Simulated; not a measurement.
# Pd6B3, r2SCAN with spin-orbit coupling: a self-consistent calculation at fixed positions

Program: an electronic-structure code (development build), plane waves with its own PAW datasets. The cell is a known structure type with other elements put in, at an estimated volume. It was generated, and needn't be a real material.

## Input

Lengths are in Å, energies in eV and positions fractional. Keys for the starting density, mixing and convergence are left out.

```yaml
crystal:
  lattice:
    - [3.002736, 5.20089, 0.0]
    - [-3.002736, 5.20089, 0.0]
    - [0.0, 0.0, 3.173766]
  atoms:
    - { symbol: Pd, position: [0.2636, 0.7364, 0.0] }
    - { symbol: Pd, position: [0.7364, 0.0, 0.0] }
    - { symbol: Pd, position: [0.0, 0.2636, 0.0] }
    - { symbol: Pd, position: [0.6062, 0.3938, 0.5] }
    - { symbol: Pd, position: [0.3938, 0.0, 0.5] }
    - { symbol: Pd, position: [0.0, 0.6062, 0.5] }
    - { symbol: B, position: [0.33333, 0.33334, 0.0] }
    - { symbol: B, position: [0.66667, 0.66666, 0.0] }
    - { symbol: B, position: [0.0, 0.0, 0.5] }
kpoints:
  mp_grid: { grid: [4, 4, 6], shift: [0.0, 0.0, 0.0] }
magnetization:
  noncollinear: true
  spin_orbit: true
scf:
  occupations: { method: fermi_dirac }
hamiltonian:
  pseudopotentials: { kind: paw_fr }
  xc: r2scan
basis:
  ecutwfc: 500
```

## Result

- Free energy: -42340.0393 eV per cell, -4704.4488 eV per atom (its zero depends on the PAW datasets)
- Energy extrapolated to zero smearing: -42339.9781 eV per cell
- Valence electrons: 117
- k-points at the start of the run: 16
- Spin: spinor wavefunctions, with every site's spin moment under 0.01 μB

Electrons near each atom are the smooth valence density's integral over a sphere (radii in Å: Pd 1.40, B 1.15). The spheres may overlap, only waves up to 11 Å⁻¹ are summed, and the values aren't ionic charges.

| Atom | Electrons |
|---|---|
| Pd 1 | 17.91 |
| Pd 2 | 17.91 |
| Pd 3 | 17.91 |
| Pd 4 | 17.68 |
| Pd 5 | 17.68 |
| Pd 6 | 17.68 |
| B 7 | 2.72 |
| B 8 | 2.72 |
| B 9 | 2.97 |

Long-wave Fourier components of the smooth valence density, as its integral over the cell times exp(-iG·r), in electrons:

| h k l | d, Å | Re | Im |
|---|---|---|---|
| 0 1 0 | 5.201 | 3.98 | 0.00 |
| 1 0 0 | 5.201 | 3.98 | 0.00 |
| 1 1 0 | 5.201 | 3.98 | 0.00 |
| 0 0 1 | 3.174 | 1.33 | 0.00 |
| 1 2 0 | 3.003 | -25.2 | -0.58 |
| 1 -1 0 | 3.003 | -25.2 | -0.58 |
| 2 1 0 | 3.003 | -25.2 | 0.58 |
| 0 1 1 | 2.709 | 12.7 | 0.00 |
| 0 1 -1 | 2.709 | 12.7 | 0.00 |
| 1 0 1 | 2.709 | 12.7 | 0.00 |
| 1 0 -1 | 2.709 | 12.7 | 0.00 |
| 1 1 1 | 2.709 | 12.7 | 0.00 |
| 1 1 -1 | 2.709 | 12.7 | 0.00 |
| 0 2 0 | 2.600 | 5.12 | 0.00 |

This state isn't known to be the ground state.
